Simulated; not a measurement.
# Se2CrK, PBE0: a self-consistent calculation at fixed positions

Program: an electronic-structure code (development build), plane waves with its own PAW datasets. The cell matches entry 4004049 of the Crystallography Open Database, at 0.985 times its volume per atom.

## Input

Lengths are in Å, energies in eV and positions fractional. Keys for the starting density, mixing and convergence are left out.

```yaml
crystal:
  lattice:
    - [0.0, 3.782434, 0.0]
    - [3.275997, -1.891217, 0.0]
    - [-1.09043, 1.891217, -7.355706]
  atoms:
    - { symbol: Se, position: [0.77273, 0.72715, 0.18169], spin: 0.0 }
    - { symbol: Se, position: [0.22727, 0.27285, 0.81831], spin: 0.0 }
    - { symbol: Cr, position: [0.5, 0.0, 0.0], spin: 3.0 }
    - { symbol: K, position: [0.0, 0.5, 0.5], spin: 0.0 }
kpoints:
  mp_grid: { grid: [3, 3, 1], shift: [0, 0, 0] }
magnetization:
  spin_polarized: true
scf:
  occupations: { method: fermi_dirac }
hamiltonian:
  pseudopotentials: { kind: paw }
  xc: pbe0
basis:
  ecutwfc: 420
```

## Result

The hybrid ran on the mesh above. Its free energy and density were then corrected to a 6×6×3 mesh, by adding the change that a PBE run showed between the two meshes.

- Free energy: -15861.0395 eV per cell, -3965.2599 eV per atom (its zero depends on the PAW datasets)
- Valence electrons: 55
- k-points at the start of the run: 5
- Spin: collinear
- Total spin moment of the cell: about 3.0 μB

Electrons near each atom are the smooth valence density's integral over a sphere (radii in Å: Se 1.40, Cr 1.40, K 1.40). The spheres may overlap, only waves up to 11 Å⁻¹ are summed, and the values aren't ionic charges. The spin moments are the program's own, from other spheres that don't overlap.

| Atom | Electrons | Spin moment, μB |
|---|---|---|
| Se 1 | 15.15 | -0.13 |
| Se 2 | 15.15 | -0.13 |
| Cr 3 | 13.19 | 3.06 |
| K 4 | 7.90 | -0.01 |

Long-wave Fourier components of the smooth valence density, as its integral over the cell times exp(-iG·r), in electrons:

| h k l | d, Å | Re | Im |
|---|---|---|---|
| 0 0 1 | 7.356 | 17.4 | 0.00 |
| 0 0 2 | 3.678 | 0.17 | 0.00 |
| 0 1 0 | 3.241 | 1.09 | 0.00 |
| 1 0 0 | 3.240 | -1.11 | 0.00 |
| 1 -1 1 | 3.240 | -1.11 | 0.00 |
| 1 0 1 | 3.140 | 6.78 | 0.00 |
| 1 -1 0 | 3.140 | 6.78 | 0.00 |
| 0 1 -1 | 3.140 | -6.79 | 0.00 |
| 0 1 1 | 2.817 | 31.3 | 0.00 |
| 1 0 -1 | 2.817 | -31.3 | 0.00 |
| 1 -1 2 | 2.817 | -31.3 | 0.00 |
| 1 0 2 | 2.631 | 8.94 | 0.00 |
| 1 -1 -1 | 2.631 | 8.94 | 0.00 |
| 0 1 -2 | 2.630 | -8.92 | 0.00 |

This state isn't known to be the ground state.
